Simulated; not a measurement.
# Nb6In2, a composed functional: a self-consistent calculation at fixed positions

Program: an electronic-structure code (development build), plane waves with its own PAW datasets. The cell is disordered. It was generated, and needn't be a real material.

## Input

Lengths are in Å, energies in eV and positions fractional. Keys for the starting density, mixing and convergence are left out.

```yaml
crystal:
  lattice:
    - [5.182484, -0.171055, -0.236004]
    - [-0.459816, 4.94189, -0.216465]
    - [-0.37081, -0.185998, 6.164287]
  atoms:
    - { symbol: Nb, position: [0.289908, 0.686784, 0.732316] }
    - { symbol: Nb, position: [0.534389, 0.220374, 0.733381] }
    - { symbol: Nb, position: [0.120505, 0.566198, 0.134387] }
    - { symbol: Nb, position: [0.816205, 0.536367, 0.473579] }
    - { symbol: Nb, position: [0.731948, 0.121195, 0.137962] }
    - { symbol: Nb, position: [0.094093, 0.047464, 0.460249] }
    - { symbol: In, position: [0.615174, 0.600264, 0.067929] }
    - { symbol: In, position: [0.217246, 0.070878, 0.032329] }
kpoints:
  mp_grid: { grid: [4, 4, 3], shift: [0.5, 0.5, 0.5] }
magnetization:
  spin_polarized: false
scf:
  occupations: { method: fermi_dirac, width: 0.0405 }
  lower_state_search: "off"
hamiltonian:
  pseudopotentials: { kind: paw }
  xc: { exchange: { slater: 0.54, pbe: 0.46 }, correlation: pbe }
basis:
  ecutwfc: 420
```

## Result

- Free energy: -37786.2747 eV per cell, -4723.2843 eV per atom (its zero depends on the PAW datasets)
- Energy extrapolated to zero smearing: -37786.2501 eV per cell
- Valence electrons: 104
- k-points at the start of the run: 24
- Spin: not polarised

Electrons near each atom are the smooth valence density's integral over a sphere (radii in Å: Nb 1.40, In 1.40). The spheres may overlap, only waves up to 11 Å⁻¹ are summed, and the values aren't ionic charges.

| Atom | Electrons |
|---|---|
| Nb 1 | 11.56 |
| Nb 2 | 11.61 |
| Nb 3 | 11.63 |
| Nb 4 | 11.50 |
| Nb 5 | 11.76 |
| Nb 6 | 11.43 |
| In 7 | 12.24 |
| In 8 | 12.13 |

Long-wave Fourier components of the smooth valence density, as its integral over the cell times exp(-iG·r), in electrons:

| h k l | d, Å | Re | Im |
|---|---|---|---|
| 0 0 1 | 6.124 | 11.8 | -6.16 |
| 1 0 0 | 5.118 | 0.68 | -4.26 |
| 0 1 0 | 4.914 | -3.15 | -2.50 |
| 1 0 -1 | 4.167 | -20.6 | 11.0 |
| 0 1 -1 | 3.995 | 0.98 | -0.16 |
| 1 -1 0 | 3.803 | -3.74 | -13.2 |
| 1 0 1 | 3.724 | -0.65 | -17.8 |
| 0 1 1 | 3.688 | 0.36 | 0.22 |
| 1 1 0 | 3.333 | 9.40 | -6.31 |
| 1 -1 -1 | 3.262 | -5.21 | 12.1 |
| 1 -1 1 | 3.200 | 3.77 | 2.13 |
| 1 1 -1 | 3.101 | 5.72 | -1.61 |
| 0 0 2 | 3.062 | 9.19 | -19.8 |
| 1 1 1 | 2.780 | -5.47 | 7.29 |

This state isn't known to be the ground state.
